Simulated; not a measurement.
# U2S2O2, PBE +U: a self-consistent calculation at fixed positions

Program: an electronic-structure code (development build), plane waves with its own PAW datasets. The cell matches entry 1563682 of the Crystallography Open Database, at 1.005 times its volume per atom.

## Input

Lengths are in Å, energies in eV and positions fractional. Keys for the starting density, mixing and convergence are left out.

```yaml
crystal:
  lattice:
    - [3.842498, 0.0, 0.0]
    - [0.0, 3.842498, 0.0]
    - [0.0, 0.0, 6.709546]
  atoms:
    - { symbol: U, position: [0.25, 0.25, 0.2013], spin: -2.0 }
    - { symbol: U, position: [0.75, 0.75, 0.7987], spin: 2.0 }
    - { symbol: S, position: [0.25, 0.25, 0.6355] }
    - { symbol: S, position: [0.75, 0.75, 0.3645] }
    - { symbol: O, position: [0.75, 0.25, 0.0] }
    - { symbol: O, position: [0.25, 0.75, 0.0] }
kpoints:
  mp_grid: { grid: [5, 5, 3], shift: [0.0, 0.0, 0.0] }
magnetization:
  spin_polarized: true
scf:
  occupations: { method: tetrahedron }
hamiltonian:
  pseudopotentials: { kind: paw }
  xc: pbe
  hubbard:
    projectors: all-electron-ortho-atomic
    sites: [{ species: U, l: f, u_eff: 5.74 }, { species: O, l: p, u_eff: 0.0 }]
    v: [{ species: [U, O], l: [f, p], v: 0.83, r_cut: 2.818 }]
basis:
  ecutwfc: 420
```

## Result

- Free energy: -31125.6474 eV per cell, -5187.6079 eV per atom (its zero depends on the PAW datasets)
- Valence electrons: 52
- k-points at the start of the run: 38 (the crystal's symmetry wasn't imposed)
- Spin: collinear
- Total spin moment of the cell: about 0.0 μB

Electrons near each atom are the smooth valence density's integral over a sphere (radii in Å: U 1.40, S 1.32, O 0.95). The spheres may overlap, only waves up to 11 Å⁻¹ are summed, and the values aren't ionic charges. The spin moments are the program's own, from other spheres that don't overlap.

| Atom | Electrons | Spin moment, μB |
|---|---|---|
| U 1 | 10.78 | -1.73 |
| U 2 | 10.78 | 1.73 |
| S 3 | 5.47 | -0.02 |
| S 4 | 5.47 | 0.02 |
| O 5 | 5.77 | 0.00 |
| O 6 | 5.77 | 0.00 |

Long-wave Fourier components of the smooth valence density, as the integral over the cell of the density times exp(-iG·r), in electrons:

| h k l | d, Å | Re | Im |
|---|---|---|---|
| 0 0 1 | 6.710 | 11.3 | 0.00 |
| 0 0 2 | 3.355 | -1.70 | 0.00 |
| 0 1 1 | 3.334 | -7.33 | 0.00 |
| 0 1 -1 | 3.334 | 7.33 | 0.00 |
| 1 0 1 | 3.334 | -7.31 | 0.00 |
| 1 0 -1 | 3.334 | 7.31 | 0.00 |
| 1 1 0 | 2.717 | -5.11 | 0.00 |
| 1 -1 0 | 2.717 | 5.11 | 0.00 |
| 0 1 2 | 2.527 | -8.23 | 0.00 |
| 0 1 -2 | 2.527 | 8.23 | 0.00 |
| 1 0 2 | 2.527 | -8.23 | 0.00 |
| 1 0 -2 | 2.527 | 8.23 | 0.00 |
| 1 1 1 | 2.518 | 8.06 | 0.00 |
| 1 1 -1 | 2.518 | 8.06 | 0.00 |

This state isn't known to be the ground state. An open f shell has many self-consistent states, and a run often ends in a higher one.
